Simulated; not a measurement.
# Pt6, PBE: a self-consistent calculation at fixed positions

Program: an electronic-structure code (development build), plane waves with its own PAW datasets. The cell is a known structure type with other elements put in, then strained and with its atoms displaced. It was generated, and needn't be a real material.

## Input

Lengths are in Å, energies in eV and positions fractional. Keys for the starting density, mixing and convergence are left out.

```yaml
crystal:
  lattice:
    - [3.508971, 0.008123, -0.008477]
    - [-1.74745, 3.032551, 0.010419]
    - [-0.022752, 0.019154, 9.361048]
  atoms:
    - { symbol: Pt, position: [0.324188, 0.671229, 0.369632] }
    - { symbol: Pt, position: [0.665818, 0.327209, 0.868973] }
    - { symbol: Pt, position: [0.00141, 0.969842, 0.625056] }
    - { symbol: Pt, position: [0.010346, 0.995239, 0.120473] }
    - { symbol: Pt, position: [0.314236, 0.633278, 0.006571] }
    - { symbol: Pt, position: [0.646345, 0.311672, 0.499493] }
kpoints:
  mp_grid: { grid: [6, 6, 2], shift: [0.5, 0.5, 0.0] }
magnetization:
  spin_polarized: false
scf:
  occupations: { method: gaussian, width: 0.0887 }
  lower_state_search: "off"
hamiltonian:
  pseudopotentials: { kind: paw }
  xc: pbe
basis:
  ecutwfc: 420
```

## Result

- Free energy: -75128.9299 eV per cell, -12521.4883 eV per atom (its zero depends on the PAW datasets)
- Energy extrapolated to zero smearing: -75128.9176 eV per cell
- Valence electrons: 108
- k-points at the start of the run: 36
- Spin: not polarised

Electrons near each atom are the smooth valence density's integral over a sphere (radii in Å: Pt 1.40). The spheres may overlap, only waves up to 11 Å⁻¹ are summed, and the values aren't ionic charges.

| Atom | Electrons |
|---|---|
| Pt 1 | 17.35 |
| Pt 2 | 17.27 |
| Pt 3 | 17.40 |
| Pt 4 | 17.58 |
| Pt 5 | 18.14 |
| Pt 6 | 18.05 |

Long-wave Fourier components of the smooth valence density, as its integral over the cell times exp(-iG·r), in electrons:

| h k l | d, Å | Re | Im |
|---|---|---|---|
| 0 0 1 | 9.361 | 0.27 | -0.35 |
| 0 0 2 | 4.681 | 27.5 | -1.07 |
| 0 0 3 | 3.120 | 0.53 | -2.22 |
| 1 0 0 | 3.044 | 0.51 | -2.50 |
| 0 1 0 | 3.037 | -0.05 | 0.36 |
| 1 -1 0 | 3.032 | -0.57 | -3.02 |
| 1 0 -1 | 2.897 | 16.3 | -5.78 |
| 1 0 1 | 2.893 | -12.2 | -5.77 |
| 0 1 1 | 2.892 | 10.0 | 4.08 |
| 1 -1 -1 | 2.890 | -12.3 | 6.65 |
| 0 1 -1 | 2.885 | -15.2 | 3.20 |
| 1 -1 1 | 2.879 | 15.4 | 7.85 |
| 1 0 -2 | 2.554 | -6.75 | 25.5 |
| 0 1 2 | 2.552 | -5.74 | -27.8 |

This state isn't known to be the ground state.
